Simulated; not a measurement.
# Fe6Sb4Cl6, a composed functional: a self-consistent calculation at fixed positions

Program: an electronic-structure code (development build), plane waves with its own PAW datasets. The cell is a known structure type with other elements put in, at an estimated volume. It was generated, and needn't be a real material.

## Input

Lengths are in Å, energies in eV and positions fractional. Keys for the starting density, mixing and convergence are left out.

```yaml
crystal:
  lattice:
    - [5.32532671, 0.0, 0.0]
    - [-1.41142042, 7.1041339, 0.0]
    - [-2.35550031, -2.19446493, 7.95946964]
  atoms:
    - { symbol: Fe, position: [0.0379, 0.29782, 0.41027] }
    - { symbol: Fe, position: [0.9621, 0.70218, 0.58973] }
    - { symbol: Fe, position: [0.13449, 0.31956, 0.05623] }
    - { symbol: Fe, position: [0.86551, 0.68044, 0.94377] }
    - { symbol: Fe, position: [0.36147, 0.02378, 0.22702] }
    - { symbol: Fe, position: [0.63853, 0.97622, 0.77298] }
    - { symbol: Sb, position: [0.0633, 0.6522, 0.2757] }
    - { symbol: Sb, position: [0.9367, 0.3478, 0.7243] }
    - { symbol: Sb, position: [0.4058, 0.6734, 0.0383] }
    - { symbol: Sb, position: [0.5942, 0.3266, 0.9617] }
    - { symbol: Cl, position: [0.2808, 0.0509, 0.5372] }
    - { symbol: Cl, position: [0.7192, 0.9491, 0.4628] }
    - { symbol: Cl, position: [0.5428, 0.4147, 0.3476] }
    - { symbol: Cl, position: [0.4572, 0.5853, 0.6524] }
    - { symbol: Cl, position: [0.8222, 0.0191, 0.1174] }
    - { symbol: Cl, position: [0.1778, 0.9809, 0.8826] }
kpoints:
  mp_grid: { grid: [4, 3, 3], shift: [0.5, 0.5, 0.5] }
magnetization:
  spin_polarized: false
scf:
  occupations: { method: fermi_dirac }
  lower_state_search: "off"
hamiltonian:
  pseudopotentials: { kind: paw }
  xc:
    exchange: { pbe: { weight: 1.0, kappa: 0.744, mu: 0.2427 } }
    correlation: { pbe: { weight: 1.0, beta: 0.084 } }
basis:
  ecutwfc: 420
```

## Result

- Free energy: -59374.9818 eV per cell, -3710.9364 eV per atom (its zero depends on the PAW datasets)
- Energy extrapolated to zero smearing: -59374.3343 eV per cell
- Valence electrons: 198
- k-points at the start of the run: 18
- Spin: not polarised

Electrons near each atom are the smooth valence density's integral over a sphere (radii in Å: Fe 1.40, Sb 1.40, Cl 1.28). The spheres may overlap, only waves up to 11 Å⁻¹ are summed, and the values aren't ionic charges.

| Atom | Electrons |
|---|---|
| Fe 1 | 15.06 |
| Fe 2 | 15.06 |
| Fe 3 | 15.42 |
| Fe 4 | 15.42 |
| Fe 5 | 15.12 |
| Fe 6 | 15.12 |
| Sb 7 | 12.97 |
| Sb 8 | 12.97 |
| Sb 9 | 13.09 |
| Sb 10 | 13.09 |
| Cl 11 | 6.20 |
| Cl 12 | 6.20 |
| Cl 13 | 6.16 |
| Cl 14 | 6.16 |
| Cl 15 | 6.21 |
| Cl 16 | 6.21 |

Long-wave Fourier components of the smooth valence density, as its integral over the cell times exp(-iG·r), in electrons:

| h k l | d, Å | Re | Im |
|---|---|---|---|
| 0 0 1 | 7.960 | 19.1 | 0.00 |
| 0 1 0 | 6.849 | -6.42 | 0.00 |
| 0 1 -1 | 6.046 | 1.25 | 0.00 |
| 1 0 -1 | 4.986 | 13.5 | 0.00 |
| 1 0 0 | 4.939 | 22.0 | 0.00 |
| 1 -1 0 | 4.628 | -15.6 | 0.00 |
| 0 1 1 | 4.620 | -12.6 | 0.00 |
| 1 -1 -1 | 4.238 | 10.6 | 0.00 |
| 0 0 2 | 3.980 | 11.0 | 0.00 |
| 0 1 -2 | 3.924 | -33.1 | 0.00 |
| 1 1 -1 | 3.852 | 11.1 | 0.00 |
| 1 -1 1 | 3.799 | 3.66 | 0.00 |
| 1 0 -2 | 3.752 | 21.1 | 0.00 |
| 1 0 1 | 3.693 | -47.7 | 0.00 |

This state isn't known to be the ground state.
